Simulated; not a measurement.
# S4TiZr, a composed functional: a self-consistent calculation at fixed positions

Program: an electronic-structure code (development build), plane waves with its own PAW datasets. The cell is a known structure type with other elements put in, then strained and with its atoms displaced. It was generated, and needn't be a real material.

## Input

Lengths are in Å, energies in eV and positions fractional. Keys for the starting density, mixing and convergence are left out.

```yaml
crystal:
  lattice:
    - [5.912743, 0.002252, 0.008944]
    - [0.001355, 3.562564, -0.004201]
    - [0.009091, -0.007099, 6.002954]
  atoms:
    - { symbol: S, position: [0.256022, 0.021266, 0.341055] }
    - { symbol: S, position: [0.767565, 0.00546, 0.733474] }
    - { symbol: Ti, position: [0.022101, 0.99528, 0.0039], spin: 1.0 }
    - { symbol: S, position: [0.273611, 0.487399, 0.823402] }
    - { symbol: S, position: [0.731244, 0.529941, 0.162271] }
    - { symbol: Zr, position: [0.978326, 0.443892, 0.518976] }
kpoints:
  mp_grid: { grid: [2, 3, 2], shift: [0, 0, 0] }
magnetization:
  spin_polarized: true
scf:
  occupations: { method: fermi_dirac }
hamiltonian:
  pseudopotentials: { kind: paw }
  xc: { preset: r2scan0, exx: 0.054 }
basis:
  ecutwfc: 500
```

## Result

The hybrid ran on the mesh above. Its free energy and density were then corrected to a 3×5×3 mesh, by adding the change that an r2SCAN run showed between the two meshes.

- Free energy: -10330.7108 eV per cell, -1721.7851 eV per atom (its zero depends on the PAW datasets)
- Valence electrons: 48
- k-points at the start of the run: 8
- Spin: collinear, with every site's spin moment under 0.01 μB

Electrons near each atom are the smooth valence density's integral over a sphere (radii in Å: S 1.32, Ti 1.40, Zr 1.40). The spheres may overlap, only waves up to 11 Å⁻¹ are summed, and the values aren't ionic charges.

| Atom | Electrons |
|---|---|
| S 1 | 5.36 |
| S 2 | 5.57 |
| Ti 3 | 10.88 |
| S 4 | 5.33 |
| S 5 | 5.27 |
| Zr 6 | 10.05 |

Long-wave Fourier components of the smooth valence density, as its integral over the cell times exp(-iG·r), in electrons:

| h k l | d, Å | Re | Im |
|---|---|---|---|
| 0 0 1 | 6.003 | 2.24 | 1.81 |
| 1 0 0 | 5.913 | 18.6 | -0.15 |
| 1 0 1 | 4.219 | -0.01 | 1.00 |
| 1 0 -1 | 4.206 | 1.02 | -1.39 |
| 0 1 0 | 3.563 | 1.61 | -2.42 |
| 0 1 -1 | 3.067 | 7.76 | 3.20 |
| 0 1 1 | 3.061 | 9.14 | 2.15 |
| 1 1 0 | 3.053 | 1.88 | -3.59 |
| 1 -1 0 | 3.050 | 3.28 | 0.20 |
| 0 0 2 | 3.002 | 6.28 | -0.13 |
| 2 0 0 | 2.956 | 2.35 | 0.53 |
| 1 -1 1 | 2.723 | 3.98 | -2.35 |
| 1 1 -1 | 2.721 | 18.7 | 2.25 |
| 1 1 1 | 2.720 | 3.68 | 2.75 |

This state isn't known to be the ground state. A hybrid can settle in a wrong state on a partly filled d or f shell, so these values are doubtful.
